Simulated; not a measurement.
# Ru2Se2Si2, r2SCAN: a self-consistent calculation at fixed positions

Program: an electronic-structure code (development build), plane waves with its own PAW datasets. The cell is a known structure type with other elements put in, then strained and with its atoms displaced. It was generated, and needn't be a real material.

## Input

Lengths are in Å, energies in eV and positions fractional. Keys for the starting density, mixing and convergence are left out.

```yaml
crystal:
  lattice:
    - [4.16518, -0.010705, 0.055031]
    - [-0.010705, 4.100163, -0.067533]
    - [0.090394, -0.110929, 7.053059]
  atoms:
    - { symbol: Ru, position: [0.792453, 0.237721, 0.003619] }
    - { symbol: Ru, position: [0.245893, 0.824633, 0.978472] }
    - { symbol: Se, position: [0.266235, 0.205793, 0.610535] }
    - { symbol: Se, position: [0.795255, 0.751656, 0.325347] }
    - { symbol: Si, position: [0.248985, 0.220893, 0.18903] }
    - { symbol: Si, position: [0.7855, 0.698987, 0.833012] }
kpoints:
  mp_grid: { grid: [4, 5, 3], shift: [0.5, 0.0, 0.0] }
magnetization:
  spin_polarized: false
scf:
  occupations: { method: gaussian, width: 0.0349 }
  lower_state_search: "off"
hamiltonian:
  pseudopotentials: { kind: paw }
  xc: r2scan
basis:
  ecutwfc: 500
```

## Result

- Free energy: -24012.6278 eV per cell, -4002.1046 eV per atom (its zero depends on the PAW datasets)
- Energy extrapolated to zero smearing: -24012.6253 eV per cell
- Valence electrons: 72
- k-points at the start of the run: 30
- Spin: not polarised

Electrons near each atom are the smooth valence density's integral over a sphere (radii in Å: Ru 1.40, Se 1.40, Si 1.40). The spheres may overlap, only waves up to 11 Å⁻¹ are summed, and the values aren't ionic charges.

| Atom | Electrons |
|---|---|
| Ru 1 | 15.40 |
| Ru 2 | 15.46 |
| Se 3 | 14.67 |
| Se 4 | 14.69 |
| Si 5 | 3.61 |
| Si 6 | 3.67 |

Long-wave Fourier components of the smooth valence density, as its integral over the cell times exp(-iG·r), in electrons:

| h k l | d, Å | Re | Im |
|---|---|---|---|
| 0 0 1 | 7.048 | 13.5 | -2.22 |
| 1 0 0 | 4.164 | 6.29 | -1.00 |
| 0 1 0 | 4.099 | 9.78 | -0.95 |
| 1 0 1 | 3.627 | 19.8 | 0.34 |
| 0 1 -1 | 3.594 | -10.7 | 0.39 |
| 1 0 -1 | 3.545 | -14.0 | 7.32 |
| 0 0 2 | 3.524 | 15.1 | 0.67 |
| 0 1 1 | 3.495 | 16.9 | 4.24 |
| 1 -1 0 | 2.928 | 4.51 | -8.83 |
| 1 1 0 | 2.914 | -4.53 | -4.93 |
| 1 -1 1 | 2.744 | -26.3 | -1.07 |
| 1 0 2 | 2.725 | -15.7 | -3.90 |
| 0 1 -2 | 2.716 | 26.5 | -6.69 |
| 1 1 -1 | 2.698 | 23.5 | -8.66 |

This state isn't known to be the ground state.
